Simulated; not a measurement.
# Co4C4O12, PBE +U: a self-consistent calculation at fixed positions

Program: an electronic-structure code (development build), plane waves with its own PAW datasets. The cell is a known structure type with other elements put in, at an estimated volume. It was generated, and needn't be a real material.

## Input

Lengths are in Å, energies in eV and positions fractional. Keys for the starting density, mixing and convergence are left out.

```yaml
crystal:
  lattice:
    - [0.0, 7.55041102, 0.0]
    - [-4.35923573, 5.03360367, 4.25242564]
    - [0.0, 5.03360367, 4.25242564]
  atoms:
    - { symbol: Co, position: [0.0, 0.0, 0.0], spin: 3.0 }
    - { symbol: Co, position: [0.5, 0.5, 0.5], spin: 3.0 }
    - { symbol: Co, position: [0.0, 0.0, 0.5], spin: -3.0 }
    - { symbol: Co, position: [0.5, 0.5, 0.0], spin: -3.0 }
    - { symbol: C, position: [0.0, 0.5, 0.25] }
    - { symbol: C, position: [0.5, 0.0, 0.75] }
    - { symbol: C, position: [0.0, 0.5, 0.75] }
    - { symbol: C, position: [0.5, 0.0, 0.25] }
    - { symbol: O, position: [0.0, 0.2116, 0.5384] }
    - { symbol: O, position: [0.5, 0.7116, 0.0384] }
    - { symbol: O, position: [0.1442, 0.6442, 0.1058] }
    - { symbol: O, position: [0.6442, 0.1442, 0.6058] }
    - { symbol: O, position: [0.3558, 0.1442, 0.6058] }
    - { symbol: O, position: [0.8558, 0.6442, 0.1058] }
    - { symbol: O, position: [0.0, 0.7884, 0.4616] }
    - { symbol: O, position: [0.5, 0.2884, 0.9616] }
    - { symbol: O, position: [0.3558, 0.8558, 0.3942] }
    - { symbol: O, position: [0.8558, 0.3558, 0.8942] }
    - { symbol: O, position: [0.1442, 0.3558, 0.8942] }
    - { symbol: O, position: [0.6442, 0.8558, 0.3942] }
kpoints:
  mp_grid: { grid: [4, 4, 6], shift: [0.5, 0.0, 0.0] }
magnetization:
  spin_polarized: true
scf:
  occupations: { method: fermi_dirac }
hamiltonian:
  pseudopotentials: { kind: paw }
  xc: pbe
  hubbard:
    projectors: all-electron-ortho-atomic
    sites: [{ species: Co, l: d, u_eff: 6.74 }]
basis:
  ecutwfc: 420
```

## Result

- Free energy: -28294.9166 eV per cell, -1414.7458 eV per atom (its zero depends on the PAW datasets)
- Energy extrapolated to zero smearing: -28294.9166 eV per cell
- Valence electrons: 156
- k-points at the start of the run: 48
- Spin: collinear
- Total spin moment of the cell: about 0.0 μB

Electrons near each atom are the smooth valence density's integral over a sphere (radii in Å: Co 1.39, C 1.06, O 0.95). The spheres may overlap, only waves up to 11 Å⁻¹ are summed, and the values aren't ionic charges. The spin moments are the program's own, from other spheres that don't overlap.

| Atom | Electrons | Spin moment, μB |
|---|---|---|
| Co 1 | 18.07 | 2.47 |
| Co 2 | 18.07 | 2.47 |
| Co 3 | 18.07 | -2.47 |
| Co 4 | 18.07 | -2.47 |
| C 5 | 6.38 | 0.00 |
| C 6 | 6.38 | 0.00 |
| C 7 | 6.38 | 0.00 |
| C 8 | 6.38 | 0.00 |
| O 9 | 6.17 | 0.00 |
| O 10 | 6.17 | 0.00 |
| O 11 | 6.17 | 0.00 |
| O 12 | 6.17 | 0.00 |
| O 13 | 6.17 | 0.00 |
| O 14 | 6.17 | 0.00 |
| O 15 | 6.17 | 0.00 |
| O 16 | 6.17 | 0.00 |
| O 17 | 6.17 | 0.00 |
| O 18 | 6.17 | 0.00 |
| O 19 | 6.17 | 0.00 |
| O 20 | 6.17 | 0.00 |

Long-wave Fourier components of the smooth valence density, as its integral over the cell times exp(-iG·r), in electrons:

| h k l | d, Å | Re | Im |
|---|---|---|---|
| 1 1 0 | 3.249 | 33.3 | 0.00 |
| 1 -1 0 | 3.249 | 33.3 | 0.00 |
| 2 2 2 | 3.249 | 33.3 | 0.00 |
| 2 0 0 | 2.436 | 58.8 | 0.00 |
| 1 1 2 | 2.436 | 58.8 | 0.00 |
| 1 3 2 | 2.436 | 58.8 | 0.00 |
| 0 2 0 | 2.180 | 27.5 | 0.00 |
| 3 1 2 | 2.180 | 27.5 | 0.00 |
| 3 3 2 | 2.180 | 27.4 | 0.00 |
| 0 2 2 | 2.126 | -4.39 | 0.00 |
| 0 1 -1 | 1.940 | -28.4 | 0.00 |
| 0 3 1 | 1.940 | 28.4 | 0.00 |
| 3 0 1 | 1.940 | -28.4 | 0.00 |
| 3 2 1 | 1.940 | 28.4 | 0.00 |

This state isn't known to be the ground state.
